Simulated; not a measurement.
# Rh6B2Tb2, r2SCAN: a self-consistent calculation at fixed positions

Program: an electronic-structure code (development build), plane waves with its own PAW datasets. The cell is disordered. It was generated, and needn't be a real material.

## Input

Lengths are in Å, energies in eV and positions fractional. Keys for the starting density, mixing and convergence are left out.

```yaml
crystal:
  lattice:
    - [6.144877, 0.19725, -0.093031]
    - [0.483461, 5.245406, -0.627371]
    - [0.699607, 0.426602, 5.066939]
  atoms:
    - { symbol: Rh, position: [0.117649, 0.526694, 0.703543] }
    - { symbol: Rh, position: [0.945442, 0.260771, 0.398886] }
    - { symbol: Rh, position: [0.661922, 0.940436, 0.334218] }
    - { symbol: Rh, position: [0.764149, 0.518803, 0.071405] }
    - { symbol: Rh, position: [0.429591, 0.194121, 0.708649] }
    - { symbol: Rh, position: [0.473354, 0.71376, 0.706392] }
    - { symbol: B, position: [0.33099, 0.961283, 0.216946] }
    - { symbol: B, position: [0.063474, 0.242857, 0.987082] }
    - { symbol: Tb, position: [0.310864, 0.497718, 0.179027] }
    - { symbol: Tb, position: [0.834606, 0.962531, 0.81328] }
kpoints:
  mp_grid: { grid: [3, 4, 4], shift: [0.5, 0.5, 0.5] }
magnetization:
  spin_polarized: false
scf:
  occupations: { method: fermi_dirac }
  lower_state_search: standard
hamiltonian:
  pseudopotentials: { kind: paw }
  xc: r2scan
basis:
  ecutwfc: 500
```

## Result

- Free energy: -58703.8379 eV per cell, -5870.3838 eV per atom (its zero depends on the PAW datasets)
- Energy extrapolated to zero smearing: -58703.6616 eV per cell
- Valence electrons: 146
- k-points at the start of the run: 24
- Spin: not polarised

Electrons near each atom are the smooth valence density's integral over a sphere (radii in Å: Rh 1.40, B 1.15, Tb 1.40). The spheres may overlap, only waves up to 11 Å⁻¹ are summed, and the values aren't ionic charges.

| Atom | Electrons |
|---|---|
| Rh 1 | 16.66 |
| Rh 2 | 16.42 |
| Rh 3 | 16.51 |
| Rh 4 | 16.42 |
| Rh 5 | 16.41 |
| Rh 6 | 16.34 |
| B 7 | 2.35 |
| B 8 | 2.88 |
| Tb 9 | 17.06 |
| Tb 10 | 17.13 |

Long-wave Fourier components of the smooth valence density, as its integral over the cell times exp(-iG·r), in electrons:

| h k l | d, Å | Re | Im |
|---|---|---|---|
| 1 0 0 | 6.051 | -6.50 | 9.61 |
| 0 1 0 | 5.260 | -12.6 | -2.85 |
| 0 0 1 | 5.090 | -2.03 | 12.6 |
| 1 1 0 | 4.249 | -14.3 | 13.0 |
| 1 0 1 | 4.166 | 9.85 | 1.01 |
| 1 -1 0 | 3.739 | -1.39 | 40.4 |
| 0 1 -1 | 3.729 | -5.79 | -0.29 |
| 1 0 -1 | 3.671 | -8.53 | 8.91 |
| 0 1 1 | 3.590 | -20.7 | 15.3 |
| 1 1 1 | 3.360 | -8.07 | -2.41 |
| 1 -1 1 | 3.179 | 18.8 | -15.2 |
| 1 1 -1 | 3.171 | 18.7 | 4.98 |
| 2 0 0 | 3.025 | -2.88 | 18.6 |
| 1 -1 -1 | 2.872 | 6.20 | -16.4 |

This state isn't known to be the ground state.
